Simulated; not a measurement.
# Mo6Si2, r2SCAN: a self-consistent calculation at fixed positions

Program: an electronic-structure code (development build), plane waves with its own PAW datasets. The cell matches entry 1539176 of the Crystallography Open Database, at 1.010 times its volume per atom.

## Input

Lengths are in Å, energies in eV and positions fractional. Keys for the starting density, mixing and convergence are left out.

```yaml
crystal:
  lattice:
    - [4.90976105, 0.0, 0.0]
    - [0.0, 4.90976105, 0.0]
    - [0.0, 0.0, 4.90976105]
  atoms:
    - { symbol: Mo, position: [0.25, 0.0, 0.5] }
    - { symbol: Mo, position: [0.5, 0.75, 0.0] }
    - { symbol: Mo, position: [0.75, 0.0, 0.5] }
    - { symbol: Mo, position: [0.5, 0.25, 0.0] }
    - { symbol: Mo, position: [0.0, 0.5, 0.75] }
    - { symbol: Mo, position: [0.0, 0.5, 0.25] }
    - { symbol: Si, position: [0.0, 0.0, 0.0] }
    - { symbol: Si, position: [0.5, 0.5, 0.5] }
kpoints:
  mp_grid: { grid: [4, 4, 4], shift: [0.0, 0.0, 0.0] }
magnetization:
  spin_polarized: true
scf:
  occupations: { method: fermi_dirac }
hamiltonian:
  pseudopotentials: { kind: paw }
  xc: r2scan
basis:
  ecutwfc: 500
```

## Result

- Free energy: -31086.3021 eV per cell, -3885.7878 eV per atom (its zero depends on the PAW datasets)
- Energy extrapolated to zero smearing: -31086.2322 eV per cell
- Valence electrons: 92
- k-points at the start of the run: 10
- Spin: collinear, with every site's spin moment under 0.01 μB

Electrons near each atom are the smooth valence density's integral over a sphere (radii in Å: Mo 1.40, Si 1.40). The spheres may overlap, only waves up to 11 Å⁻¹ are summed, and the values aren't ionic charges.

| Atom | Electrons |
|---|---|
| Mo 1 | 12.97 |
| Mo 2 | 12.97 |
| Mo 3 | 12.97 |
| Mo 4 | 12.97 |
| Mo 5 | 12.97 |
| Mo 6 | 12.97 |
| Si 7 | 3.72 |
| Si 8 | 3.72 |

Long-wave Fourier components of the smooth valence density, as its integral over the cell times exp(-iG·r), in electrons:

| h k l | d, Å | Re | Im |
|---|---|---|---|
| 0 1 1 | 3.472 | -14.7 | 0.00 |
| 0 1 -1 | 3.472 | -14.7 | 0.00 |
| 1 0 1 | 3.472 | -14.7 | 0.00 |
| 1 0 -1 | 3.472 | -14.7 | 0.00 |
| 1 1 0 | 3.472 | -14.7 | 0.00 |
| 1 -1 0 | 3.472 | -14.7 | 0.00 |
| 0 0 2 | 2.455 | 13.1 | 0.00 |
| 0 2 0 | 2.455 | 13.1 | 0.00 |
| 2 0 0 | 2.455 | 13.1 | 0.00 |
| 0 1 2 | 2.196 | 20.2 | 0.00 |
| 0 1 -2 | 2.196 | 20.2 | 0.00 |
| 0 2 1 | 2.196 | -20.2 | 0.00 |
| 0 2 -1 | 2.196 | -20.2 | 0.00 |
| 1 0 2 | 2.196 | -20.2 | 0.00 |

This state isn't known to be the ground state.
